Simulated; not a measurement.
# F5BeRb, PBE: a self-consistent calculation at fixed positions

Program: an electronic-structure code (development build), plane waves with its own PAW datasets. The cell is a crystal's, with a point defect. It was generated, and needn't be a real material.

## Input

Lengths are in Å, energies in eV and positions fractional. Keys for the starting density, mixing and convergence are left out.

```yaml
crystal:
  lattice:
    - [4.133091, 2.397714, 0.168555]
    - [4.144106, -2.351436, 0.021644]
    - [-0.035254, -0.227051, -6.451949]
  atoms:
    - { symbol: F, position: [0.324095, 0.310329, 0.200141] }
    - { symbol: F, position: [0.577248, 0.911974, 0.476376] }
    - { symbol: F, position: [0.654454, 0.672417, 0.828271] }
    - { symbol: F, position: [0.042351, 0.36485, 0.533441] }
    - { symbol: Be, position: [0.375745, 0.254998, 0.427317] }
    - { symbol: F, position: [0.468264, 0.480185, 0.539088] }
    - { symbol: Rb, position: [0.006515, 0.994664, 0.998707] }
kpoints:
  mp_grid: { grid: [5, 5, 3], shift: [0.0, 0.5, 0.0] }
magnetization:
  spin_polarized: false
scf:
  occupations: { method: fermi_dirac }
  lower_state_search: "off"
hamiltonian:
  pseudopotentials: { kind: paw }
  xc: pbe
basis:
  ecutwfc: 420
```

## Result

- Free energy: -7401.4082 eV per cell, -1057.3440 eV per atom (its zero depends on the PAW datasets)
- Energy extrapolated to zero smearing: -7401.2096 eV per cell
- Valence electrons: 46
- k-points at the start of the run: 38
- Spin: not polarised

Electrons near each atom are the smooth valence density's integral over a sphere (radii in Å: F 0.96, Be 1.31, Rb 1.40). The spheres may overlap, only waves up to 11 Å⁻¹ are summed, and the values aren't ionic charges.

| Atom | Electrons |
|---|---|
| F 1 | 6.73 |
| F 2 | 6.64 |
| F 3 | 6.43 |
| F 4 | 6.55 |
| Be 5 | 6.82 |
| F 6 | 6.59 |
| Rb 7 | 7.43 |

Long-wave Fourier components of the smooth valence density, as its integral over the cell times exp(-iG·r), in electrons:

| h k l | d, Å | Re | Im |
|---|---|---|---|
| 0 0 1 | 6.439 | -8.38 | 1.01 |
| 1 1 0 | 4.138 | -7.36 | -2.04 |
| 1 0 0 | 4.118 | -6.74 | -1.32 |
| 0 1 0 | 4.110 | -4.44 | -3.17 |
| 1 0 -1 | 3.587 | 16.9 | 0.36 |
| 0 1 1 | 3.534 | -1.03 | 0.25 |
| 1 1 -1 | 3.527 | -1.06 | -2.66 |
| 1 1 1 | 3.437 | 17.0 | 2.94 |
| 0 1 -1 | 3.399 | 15.7 | 6.54 |
| 1 0 1 | 3.362 | -0.40 | 1.20 |
| 0 0 2 | 3.220 | 12.6 | -1.42 |
| 1 0 -2 | 2.629 | 10.1 | 3.41 |
| 0 1 2 | 2.589 | -5.78 | 3.89 |
| 1 1 -2 | 2.577 | -2.57 | 0.21 |

This state isn't known to be the ground state.
